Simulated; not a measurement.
# RbC2O2, a composed functional: a self-consistent calculation at fixed positions

Program: an electronic-structure code (development build), plane waves with its own PAW datasets. The system is an isolated atom, molecule or cluster in a periodic box.

## Input

Lengths are in Å, energies in eV and positions fractional. Keys for the starting density, mixing and convergence are left out.

```yaml
crystal:
  lattice:
    - [14.131727, 0.0, 0.0]
    - [0.0, 14.131727, 0.0]
    - [0.0, 0.0, 14.131727]
  atoms:
    - { symbol: Rb, position: [0.5, 0.5, 0.5], spin: 0.2 }
    - { symbol: C, position: [0.671119124, 0.5, 0.618710559], spin: 0.2 }
    - { symbol: O, position: [0.737982245, 0.5, 0.665095547], spin: 0.2 }
    - { symbol: C, position: [0.328880876, 0.5, 0.618710559], spin: 0.2 }
    - { symbol: O, position: [0.262017755, 0.5, 0.665095547], spin: 0.2 }
kpoints:
  mp_grid: { grid: [1, 1, 1], shift: [0.0, 0.0, 0.0] }
magnetization:
  spin_polarized: true
scf:
  occupations: { method: fermi_dirac }
hamiltonian:
  pseudopotentials: { kind: paw }
  xc:
    exchange: { pbe: { weight: 1.0, kappa: 1.268, mu: 0.2166 } }
    correlation: pbe
basis:
  ecutwfc: 420
```

## Result

- Free energy: -4907.9817 eV per cell, -981.5963 eV per atom (its zero depends on the PAW datasets)
- Energy extrapolated to zero smearing: -4907.8683 eV per cell
- Valence electrons: 29
- k-points at the start of the run: 1
- Spin: collinear
- Total spin moment of the cell: about 0.7 μB

Electrons near each atom are the smooth valence density's integral over a sphere (radii in Å: Rb 1.40, C 1.06, O 0.95). The spheres may overlap, only waves up to 11 Å⁻¹ are summed, and the values aren't ionic charges. The spin moments are the program's own, from other spheres that don't overlap.

| Atom | Electrons | Spin moment, μB |
|---|---|---|
| Rb 1 | 7.45 | 0.01 |
| C 2 | 4.71 | 0.04 |
| O 3 | 5.98 | 0.04 |
| C 4 | 4.71 | 0.04 |
| O 5 | 5.98 | 0.04 |

Long-wave Fourier components of the smooth valence density, as its integral over the cell times exp(-iG·r), in electrons:

| h k l | d, Å | Re | Im |
|---|---|---|---|
| 0 0 1 | 14.132 | -20.2 | 15.7 |
| 0 1 0 | 14.132 | -28.2 | 0.00 |
| 1 0 0 | 14.132 | -12.9 | 0.00 |
| 0 1 1 | 9.993 | 19.6 | -15.4 |
| 0 1 -1 | 9.993 | 19.6 | 15.4 |
| 1 0 1 | 9.993 | 11.1 | -3.28 |
| 1 0 -1 | 9.993 | 11.1 | 3.28 |
| 1 1 0 | 9.993 | 12.5 | 0.00 |
| 1 -1 0 | 9.993 | 12.5 | 0.00 |
| 1 1 1 | 8.159 | -10.7 | 3.20 |
| 1 1 -1 | 8.159 | -10.7 | -3.20 |
| 1 -1 1 | 8.159 | -10.7 | 3.20 |
| 1 -1 -1 | 8.159 | -10.7 | -3.20 |
| 0 0 2 | 7.066 | 2.46 | -17.3 |

This state isn't known to be the ground state.
